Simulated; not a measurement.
# CrO2Cu, PBE +U: a self-consistent calculation at fixed positions

Program: an electronic-structure code (development build), plane waves with its own PAW datasets. The cell is a known structure type with other elements put in, then strained and with its atoms displaced. It was generated, and needn't be a real material.

## Input

Lengths are in Å, energies in eV and positions fractional. Keys for the starting density, mixing and convergence are left out.

```yaml
crystal:
  lattice:
    - [2.834133, 0.09722, 0.060513]
    - [-1.332871, 2.517755, -0.018541]
    - [0.068949, -1.682945, 5.931619]
  atoms:
    - { symbol: Cr, position: [0.504994, 0.998638, 0.5076] }
    - { symbol: O, position: [0.123381, 0.237159, 0.335581] }
    - { symbol: O, position: [0.880059, 0.770719, 0.665559] }
    - { symbol: Cu, position: [0.996234, 0.994743, 0.002308] }
kpoints:
  mp_grid: { grid: [7, 7, 3], shift: [0.5, 0.5, 0.0] }
magnetization:
  spin_polarized: true
scf:
  occupations: { method: fermi_dirac }
hamiltonian:
  pseudopotentials: { kind: paw }
  xc: pbe
  hubbard:
    projectors: all-electron-ortho-atomic
    sites:
      - { species: Cr, l: d, u_eff: 4.96 }
      - { species: Cu, l: d, u_eff: 6.73 }
      - { species: O, l: p, u_eff: 2.54 }
basis:
  ecutwfc: 420
```

## Result

- Free energy: -11132.5818 eV per cell, -2783.1454 eV per atom (its zero depends on the PAW datasets)
- Energy extrapolated to zero smearing: -11132.5818 eV per cell
- Valence electrons: 45
- k-points at the start of the run: 74
- Spin: collinear
- Total spin moment of the cell: about 3.0 μB

Electrons near each atom are the smooth valence density's integral over a sphere (radii in Å: Cr 1.40, O 0.95, Cu 1.40). The spheres may overlap, only waves up to 11 Å⁻¹ are summed, and the values aren't ionic charges. The spin moments are the program's own, from other spheres that don't overlap.

| Atom | Electrons | Spin moment, μB |
|---|---|---|
| Cr 1 | 14.48 | 2.37 |
| O 2 | 5.82 | -0.03 |
| O 3 | 5.86 | -0.03 |
| Cu 4 | 18.47 | 0.01 |

Long-wave Fourier components of the smooth valence density, as its integral over the cell times exp(-iG·r), in electrons:

| h k l | d, Å | Re | Im |
|---|---|---|---|
| 0 0 1 | 5.935 | -0.45 | 0.34 |
| 0 0 2 | 2.968 | 19.3 | -1.26 |
| 1 0 0 | 2.538 | 10.9 | 0.52 |
| 0 1 -1 | 2.533 | 11.6 | 0.03 |
| 0 1 0 | 2.467 | 22.1 | 0.49 |
| 1 0 -1 | 2.424 | 22.7 | 0.60 |
| 1 -1 0 | 2.377 | 10.8 | 0.26 |
| 1 -1 1 | 2.344 | 21.7 | -0.95 |
| 1 0 1 | 2.252 | 13.1 | -0.37 |
| 0 1 -2 | 2.214 | 13.2 | 1.64 |
| 1 -1 -1 | 2.090 | 12.7 | 0.00 |
| 0 1 1 | 2.087 | -0.94 | 0.66 |
| 1 0 -2 | 2.033 | -1.07 | 0.20 |
| 1 -1 2 | 2.026 | -0.84 | 0.42 |

This state isn't known to be the ground state.
